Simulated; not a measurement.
# Cu2As4Ho2, PBE: a self-consistent calculation at fixed positions

Program: an electronic-structure code (development build), plane waves with its own PAW datasets. The cell is a known structure type with other elements put in, then strained and with its atoms displaced. It was generated, and needn't be a real material.

## Input

Lengths are in Å, energies in eV and positions fractional. Keys for the starting density, mixing and convergence are left out.

```yaml
crystal:
  lattice:
    - [2.727147, 2.778985, 0.031416]
    - [2.732218, -2.784025, -0.032855]
    - [0.002634, -0.116851, -9.980587]
  atoms:
    - { symbol: Cu, position: [0.280658, 0.268821, 0.543937] }
    - { symbol: Cu, position: [0.674933, 0.71833, 0.500545] }
    - { symbol: As, position: [0.325242, 0.214871, 0.992425] }
    - { symbol: As, position: [0.766486, 0.732548, 0.008126] }
    - { symbol: Ho, position: [0.234689, 0.765866, 0.748183] }
    - { symbol: Ho, position: [0.723867, 0.279402, 0.20441] }
    - { symbol: As, position: [0.250561, 0.801538, 0.351297] }
    - { symbol: As, position: [0.712863, 0.168979, 0.659988] }
kpoints:
  mp_grid: { grid: [5, 5, 2], shift: [0.5, 0.5, 0.0] }
magnetization:
  spin_polarized: false
scf:
  occupations: { method: fermi_dirac }
  lower_state_search: "off"
hamiltonian:
  pseudopotentials: { kind: paw }
  xc: pbe
basis:
  ecutwfc: 420
```

## Result

- Free energy: -55312.3554 eV per cell, -6914.0444 eV per atom (its zero depends on the PAW datasets)
- Energy extrapolated to zero smearing: -55311.7058 eV per cell
- Valence electrons: 140
- k-points at the start of the run: 26
- Spin: not polarised

Electrons near each atom are the smooth valence density's integral over a sphere (radii in Å: Cu 1.40, As 1.40, Ho 1.40). The spheres may overlap, only waves up to 11 Å⁻¹ are summed, and the values aren't ionic charges.

| Atom | Electrons |
|---|---|
| Cu 1 | 19.05 |
| Cu 2 | 18.86 |
| As 3 | 14.14 |
| As 4 | 14.16 |
| Ho 5 | 19.10 |
| Ho 6 | 19.10 |
| As 7 | 14.15 |
| As 8 | 14.68 |

Long-wave Fourier components of the smooth valence density, as its integral over the cell times exp(-iG·r), in electrons:

| h k l | d, Å | Re | Im |
|---|---|---|---|
| 0 0 1 | 9.979 | -18.4 | 6.44 |
| 0 0 2 | 4.989 | 15.6 | -18.4 |
| 0 1 0 | 3.900 | 4.32 | 1.06 |
| 1 0 0 | 3.893 | -18.3 | -0.69 |
| 0 1 1 | 3.653 | -7.12 | -0.03 |
| 1 0 -1 | 3.646 | -9.68 | 6.77 |
| 0 1 -1 | 3.612 | 7.48 | -11.4 |
| 1 0 1 | 3.607 | 23.2 | 7.81 |
| 0 0 3 | 3.326 | 5.91 | 3.92 |
| 0 1 2 | 3.098 | -35.8 | 1.99 |
| 1 0 -2 | 3.093 | -31.5 | -1.40 |
| 0 1 -2 | 3.048 | 24.2 | -0.43 |
| 1 0 2 | 3.046 | 9.06 | 7.28 |
| 1 -1 0 | 2.781 | 1.29 | -12.8 |

This state isn't known to be the ground state.
